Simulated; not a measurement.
# RuLuBa2O6, r2SCAN: a self-consistent calculation at fixed positions

Program: an electronic-structure code (development build), plane waves with its own PAW datasets. The cell is a known structure type with other elements put in, at an estimated volume. It was generated, and needn't be a real material.

## Input

Lengths are in Å, energies in eV and positions fractional. Keys for the starting density, mixing and convergence are left out.

```yaml
crystal:
  lattice:
    - [0.0, 4.15493279, 4.15493279]
    - [4.15493279, 0.0, 4.15493279]
    - [4.15493279, 4.15493279, 0.0]
  atoms:
    - { symbol: Ru, position: [0.0, 0.0, 0.0], spin: 3.0 }
    - { symbol: Lu, position: [0.5, 0.5, 0.5] }
    - { symbol: Ba, position: [0.25, 0.25, 0.25] }
    - { symbol: Ba, position: [0.75, 0.75, 0.75] }
    - { symbol: O, position: [0.764745558, 0.235254442, 0.235254442] }
    - { symbol: O, position: [0.235254442, 0.764745558, 0.764745558] }
    - { symbol: O, position: [0.235254442, 0.764745558, 0.235254442] }
    - { symbol: O, position: [0.764745558, 0.235254442, 0.764745558] }
    - { symbol: O, position: [0.235254442, 0.235254442, 0.764745558] }
    - { symbol: O, position: [0.764745558, 0.764745558, 0.235254442] }
kpoints:
  mp_grid: { grid: [4, 4, 4], shift: [0.0, 0.0, 0.0] }
magnetization:
  spin_polarized: true
scf:
  occupations: { method: fermi_dirac, width: 0.0369 }
hamiltonian:
  pseudopotentials: { kind: paw }
  xc: r2scan
basis:
  ecutwfc: 500
```

## Result

- Free energy: -35986.7866 eV per cell, -3598.6787 eV per atom (its zero depends on the PAW datasets)
- Energy extrapolated to zero smearing: -35986.7866 eV per cell
- Valence electrons: 97
- k-points at the start of the run: 8
- Spin: collinear
- Total spin moment of the cell: about 3.0 μB

Electrons near each atom are the smooth valence density's integral over a sphere (radii in Å: Ru 1.40, Lu 1.40, Ba 1.40, O 0.95). The spheres may overlap, only waves up to 11 Å⁻¹ are summed, and the values aren't ionic charges. The spin moments are the program's own, from other spheres that don't overlap.

| Atom | Electrons | Spin moment, μB |
|---|---|---|
| Ru 1 | 15.79 | 1.58 |
| Lu 2 | 23.19 | 0.01 |
| Ba 3 | 7.36 | 0.01 |
| Ba 4 | 7.36 | 0.01 |
| O 5 | 5.73 | 0.12 |
| O 6 | 5.73 | 0.12 |
| O 7 | 5.73 | 0.12 |
| O 8 | 5.73 | 0.12 |
| O 9 | 5.73 | 0.12 |
| O 10 | 5.73 | 0.12 |

Long-wave Fourier components of the smooth valence density, as its integral over the cell times exp(-iG·r), in electrons:

| h k l | d, Å | Re | Im |
|---|---|---|---|
| 0 0 1 | 4.798 | -5.37 | 0.00 |
| 0 1 0 | 4.798 | -5.37 | 0.00 |
| 1 0 0 | 4.798 | -5.37 | 0.00 |
| 1 1 1 | 4.798 | -5.37 | 0.00 |
| 0 1 1 | 4.155 | 31.6 | 0.00 |
| 1 0 1 | 4.155 | 31.6 | 0.00 |
| 1 1 0 | 4.155 | 31.6 | 0.00 |
| 1 2 1 | 2.938 | 24.1 | 0.00 |
| 2 1 1 | 2.938 | 24.1 | 0.00 |
| 0 1 -1 | 2.938 | 24.1 | 0.00 |
| 1 0 -1 | 2.938 | 24.1 | 0.00 |
| 1 1 2 | 2.938 | 24.1 | 0.00 |
| 1 -1 0 | 2.938 | 24.1 | 0.00 |
| 0 1 2 | 2.506 | -8.24 | 0.00 |

This state isn't known to be the ground state.
